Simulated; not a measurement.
# Cs2MnCl5Re, PBE: a self-consistent calculation at fixed positions

Program: an electronic-structure code (development build), plane waves with its own PAW datasets. The cell is a crystal's, with a point defect. It was generated, and needn't be a real material.

## Input

Lengths are in Å, energies in eV and positions fractional. Keys for the starting density, mixing and convergence are left out.

```yaml
crystal:
  lattice:
    - [0.00548, 4.882295, 4.97821]
    - [5.066006, -0.15698, 5.14067]
    - [4.896443, 4.875192, 0.012583]
  atoms:
    - { symbol: Cs, position: [0.256244, 0.254929, 0.249947] }
    - { symbol: Cs, position: [0.723638, 0.75722, 0.764693] }
    - { symbol: Mn, position: [0.769422, 0.226732, 0.253813] }
    - { symbol: Cl, position: [0.224685, 0.768238, 0.227312] }
    - { symbol: Cl, position: [0.209995, 0.788766, 0.756532] }
    - { symbol: Cl, position: [0.782061, 0.230501, 0.770983] }
    - { symbol: Cl, position: [0.220736, 0.224506, 0.768736] }
    - { symbol: Cl, position: [0.759146, 0.807654, 0.233096] }
    - { symbol: Re, position: [0.998462, 0.990852, 0.015871] }
kpoints:
  mp_grid: { grid: [3, 3, 3], shift: [0.0, 0.0, 0.5] }
magnetization:
  spin_polarized: false
scf:
  occupations: { method: fermi_dirac }
  lower_state_search: "off"
hamiltonian:
  pseudopotentials: { kind: paw }
  xc: pbe
basis:
  ecutwfc: 420
```

## Result

- Free energy: -31509.5105 eV per cell, -3501.0567 eV per atom (its zero depends on the PAW datasets)
- Energy extrapolated to zero smearing: -31509.3185 eV per cell
- Valence electrons: 83
- k-points at the start of the run: 14
- Spin: not polarised

Electrons near each atom are the smooth valence density's integral over a sphere (radii in Å: Cs 1.40, Mn 1.40, Cl 1.28, Re 1.40). The spheres may overlap, only waves up to 11 Å⁻¹ are summed, and the values aren't ionic charges.

| Atom | Electrons |
|---|---|
| Cs 1 | 6.70 |
| Cs 2 | 6.70 |
| Mn 3 | 14.17 |
| Cl 4 | 6.41 |
| Cl 5 | 6.33 |
| Cl 6 | 6.33 |
| Cl 7 | 6.32 |
| Cl 8 | 6.45 |
| Re 9 | 14.27 |

Long-wave Fourier components of the smooth valence density, as its integral over the cell times exp(-iG·r), in electrons:

| h k l | d, Å | Re | Im |
|---|---|---|---|
| 0 1 0 | 5.957 | 20.5 | -7.18 |
| 1 1 1 | 5.712 | 18.7 | -8.08 |
| 1 0 0 | 5.707 | 17.7 | 7.63 |
| 0 0 1 | 5.693 | 15.8 | -8.67 |
| 1 1 0 | 5.049 | 19.3 | 1.05 |
| 0 1 1 | 4.974 | 3.89 | -0.86 |
| 1 0 1 | 4.954 | 18.7 | -1.18 |
| 1 2 1 | 3.606 | 3.47 | 0.04 |
| 0 1 -1 | 3.589 | 16.6 | 3.42 |
| 1 -1 0 | 3.568 | 2.90 | 3.15 |
| 2 1 1 | 3.486 | 16.7 | -0.24 |
| 1 0 -1 | 3.485 | 1.84 | 1.24 |
| 1 1 2 | 3.455 | 1.73 | -1.81 |
| 1 2 0 | 3.099 | 7.74 | -5.22 |

This state isn't known to be the ground state.
